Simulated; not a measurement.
# S2Na2RbCs, PBEsol: a self-consistent calculation at fixed positions

Program: an electronic-structure code (development build), plane waves with its own PAW datasets. The cell is a crystal's, with a point defect. It was generated, and needn't be a real material.

## Input

Lengths are in Å, energies in eV and positions fractional. Keys for the starting density, mixing and convergence are left out.

```yaml
crystal:
  lattice:
    - [4.752759, 0.049788, -0.025367]
    - [0.049788, 4.782181, -0.020651]
    - [-0.041337, -0.033651, 7.947946]
  atoms:
    - { symbol: S, position: [0.240481, 0.227944, 0.185224] }
    - { symbol: S, position: [0.702735, 0.773078, 0.759971] }
    - { symbol: Na, position: [0.720679, 0.270012, 0.014651] }
    - { symbol: Na, position: [0.24257, 0.752243, 0.974762] }
    - { symbol: Rb, position: [0.241808, 0.233568, 0.687564] }
    - { symbol: Cs, position: [0.728524, 0.756943, 0.323301] }
kpoints:
  mp_grid: { grid: [4, 4, 3], shift: [0.0, 0.5, 0.5] }
magnetization:
  spin_polarized: false
scf:
  occupations: { method: fermi_dirac }
  lower_state_search: "off"
hamiltonian:
  pseudopotentials: { kind: paw }
  xc: pbesol
total_charge: 1
basis:
  ecutwfc: 420
```

## Result

- Free energy: -13533.8804 eV per cell, -2255.6467 eV per atom (its zero depends on the PAW datasets)
- Energy extrapolated to zero smearing: -13533.7545 eV per cell
- Valence electrons: 47
- k-points at the start of the run: 24
- Spin: not polarised

Electrons near each atom are the smooth valence density's integral over a sphere (radii in Å: S 1.32, Na 1.40, Rb 1.40, Cs 1.40). The spheres may overlap, only waves up to 11 Å⁻¹ are summed, and the values aren't ionic charges.

| Atom | Electrons |
|---|---|
| S 1 | 5.11 |
| S 2 | 5.07 |
| Na 3 | 8.28 |
| Na 4 | 8.27 |
| Rb 5 | 7.44 |
| Cs 6 | 6.66 |

Long-wave Fourier components of the smooth valence density, as its integral over the cell times exp(-iG·r), in electrons:

| h k l | d, Å | Re | Im |
|---|---|---|---|
| 0 0 1 | 7.947 | 12.9 | 1.50 |
| 0 1 0 | 4.781 | 1.34 | -0.65 |
| 1 0 0 | 4.752 | -2.53 | -1.10 |
| 0 1 -1 | 4.112 | -0.95 | -1.86 |
| 1 0 -1 | 4.097 | -4.68 | -1.00 |
| 0 1 1 | 4.082 | -0.78 | -0.79 |
| 1 0 1 | 4.060 | 3.02 | -1.71 |
| 0 0 2 | 3.974 | 0.83 | -1.65 |
| 1 1 0 | 3.406 | -0.92 | -1.58 |
| 1 -1 0 | 3.336 | 0.73 | -1.03 |
| 1 1 -1 | 3.146 | 15.0 | 1.65 |
| 1 1 1 | 3.115 | 15.5 | -0.15 |
| 1 -1 -1 | 3.078 | -14.0 | -3.30 |
| 1 -1 1 | 3.074 | -15.6 | -1.95 |

This state isn't known to be the ground state.
